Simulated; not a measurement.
# Br6H4, r2SCAN50: a self-consistent calculation at fixed positions

Program: an electronic-structure code (development build), plane waves with its own PAW datasets. The cell is a known structure type with other elements put in, then strained and with its atoms displaced. It was generated, and needn't be a real material.

## Input

Lengths are in Å, energies in eV and positions fractional. Keys for the starting density, mixing and convergence are left out.

```yaml
crystal:
  lattice:
    - [2.940476, 5.470292, -0.057128]
    - [-3.183017, 5.610323, -0.029543]
    - [-0.031783, -0.057654, 7.645575]
  atoms:
    - { symbol: Br, position: [0.689572, 0.929074, 0.009802] }
    - { symbol: Br, position: [0.056459, 0.630187, 0.496779] }
    - { symbol: Br, position: [0.379247, 0.679815, 0.989013] }
    - { symbol: Br, position: [0.309615, 0.05927, 0.494951] }
    - { symbol: Br, position: [0.923523, 0.387001, 0.015704] }
    - { symbol: Br, position: [0.634994, 0.347708, 0.493752] }
    - { symbol: H, position: [0.653236, 0.668026, 0.073517] }
    - { symbol: H, position: [0.340655, 0.341618, 0.580467] }
    - { symbol: H, position: [0.657377, 0.660522, 0.226138] }
    - { symbol: H, position: [0.310398, 0.343511, 0.740275] }
kpoints:
  mp_grid: { grid: [2, 2, 2], shift: [0, 0, 0] }
magnetization:
  spin_polarized: false
scf:
  occupations: { method: fermi_dirac }
hamiltonian:
  pseudopotentials: { kind: paw }
  xc: r2scan50
total_charge: -1
basis:
  ecutwfc: 500
```

## Result

The hybrid ran on the mesh above. Its free energy and density were then corrected to a 4×4×3 mesh, by adding the change that an r2SCAN run showed between the two meshes.

- Free energy: -16803.3051 eV per cell, -1680.3305 eV per atom (its zero depends on the PAW datasets)
- Valence electrons: 47
- k-points at the start of the run: 8
- Spin: not polarised

Electrons near each atom are the smooth valence density's integral over a sphere (radii in Å: Br 1.40, H 0.66). The spheres may overlap, only waves up to 11 Å⁻¹ are summed, and the values aren't ionic charges.

| Atom | Electrons |
|---|---|
| Br 1 | 6.06 |
| Br 2 | 5.98 |
| Br 3 | 6.06 |
| Br 4 | 5.97 |
| Br 5 | 6.06 |
| Br 6 | 6.00 |
| H 7 | 0.62 |
| H 8 | 0.52 |
| H 9 | 0.35 |
| H 10 | 0.34 |

Long-wave Fourier components of the smooth valence density, as its integral over the cell times exp(-iG·r), in electrons:

| h k l | d, Å | Re | Im |
|---|---|---|---|
| 0 0 1 | 7.645 | 0.02 | -1.09 |
| 1 1 0 | 5.536 | -2.65 | -1.74 |
| 0 1 0 | 5.460 | -4.74 | 1.24 |
| 1 0 0 | 5.256 | -3.16 | 0.91 |
| 1 1 -1 | 4.517 | 1.11 | -5.98 |
| 1 1 1 | 4.451 | -2.19 | -4.85 |
| 0 1 1 | 4.444 | 1.09 | 6.51 |
| 0 1 -1 | 4.442 | -0.58 | 6.60 |
| 1 0 -1 | 4.363 | -2.81 | 7.15 |
| 1 0 1 | 4.301 | 1.55 | 6.40 |
| 0 0 2 | 3.822 | 23.9 | -1.60 |
| 1 2 0 | 3.225 | -7.92 | 0.09 |
| 1 1 -2 | 3.169 | -0.43 | -2.34 |
| 0 1 2 | 3.132 | -2.00 | 1.26 |

This state isn't known to be the ground state.
